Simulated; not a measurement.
# NaF4, B3LYP: a self-consistent calculation at fixed positions

Program: an electronic-structure code (development build), plane waves with its own PAW datasets. The system is an isolated atom, molecule or cluster in a periodic box.

## Input

Lengths are in Å, energies in eV and positions fractional. Keys for the starting density, mixing and convergence are left out.

```yaml
crystal:
  lattice:
    - [13.444783, 0.0, 0.0]
    - [0.0, 13.444783, 0.0]
    - [0.0, 0.0, 13.444783]
  atoms:
    - { symbol: Na, position: [0.5, 0.5, 0.5] }
    - { symbol: F, position: [0.5, 0.523893687, 0.664225715] }
    - { symbol: F, position: [0.334187238, 0.443886037, 0.5] }
    - { symbol: F, position: [0.665812762, 0.443886037, 0.5] }
    - { symbol: F, position: [0.5, 0.523893687, 0.335774285] }
kpoints:
  mp_grid: { grid: [1, 1, 1], shift: [0, 0, 0] }
magnetization:
  spin_polarized: true
scf:
  occupations: { method: fermi_dirac, width: 0.0473 }
hamiltonian:
  pseudopotentials: { kind: paw }
  xc: b3lyp
basis:
  ecutwfc: 420
```

## Result

- Free energy: -4724.0280 eV per cell, -944.8056 eV per atom (its zero depends on the PAW datasets)
- Energy extrapolated to zero smearing: -4724.0279 eV per cell
- Valence electrons: 37
- k-points at the start of the run: 1
- Spin: collinear
- Total spin moment of the cell: about 3.0 μB

Electrons near each atom are the smooth valence density's integral over a sphere (radii in Å: Na 1.40, F 0.96). The spheres may overlap, only waves up to 11 Å⁻¹ are summed, and the values aren't ionic charges. The spin moments are the program's own, from other spheres that don't overlap.

| Atom | Electrons | Spin moment, μB |
|---|---|---|
| Na 1 | 8.29 | 0.00 |
| F 2 | 6.39 | 0.69 |
| F 3 | 6.36 | 0.75 |
| F 4 | 6.36 | 0.75 |
| F 5 | 6.39 | 0.69 |

Long-wave Fourier components of the smooth valence density, as its integral over the cell times exp(-iG·r), in electrons:

| h k l | d, Å | Re | Im |
|---|---|---|---|
| 0 0 1 | 13.445 | -29.6 | 0.00 |
| 0 1 0 | 13.445 | -35.4 | -2.75 |
| 1 0 0 | 13.445 | -29.5 | 0.00 |
| 0 1 1 | 9.507 | 28.2 | 3.73 |
| 0 1 -1 | 9.507 | 28.2 | 3.73 |
| 1 0 1 | 9.507 | 22.3 | 0.00 |
| 1 0 -1 | 9.507 | 22.3 | 0.00 |
| 1 1 0 | 9.507 | 28.5 | 0.34 |
| 1 -1 0 | 9.507 | 28.5 | -0.34 |
| 1 1 1 | 7.762 | -21.4 | -1.34 |
| 1 1 -1 | 7.762 | -21.4 | -1.34 |
| 1 -1 1 | 7.762 | -21.4 | 1.34 |
| 1 -1 -1 | 7.762 | -21.4 | 1.34 |
| 0 0 2 | 6.722 | 15.0 | 0.00 |

This state isn't known to be the ground state.
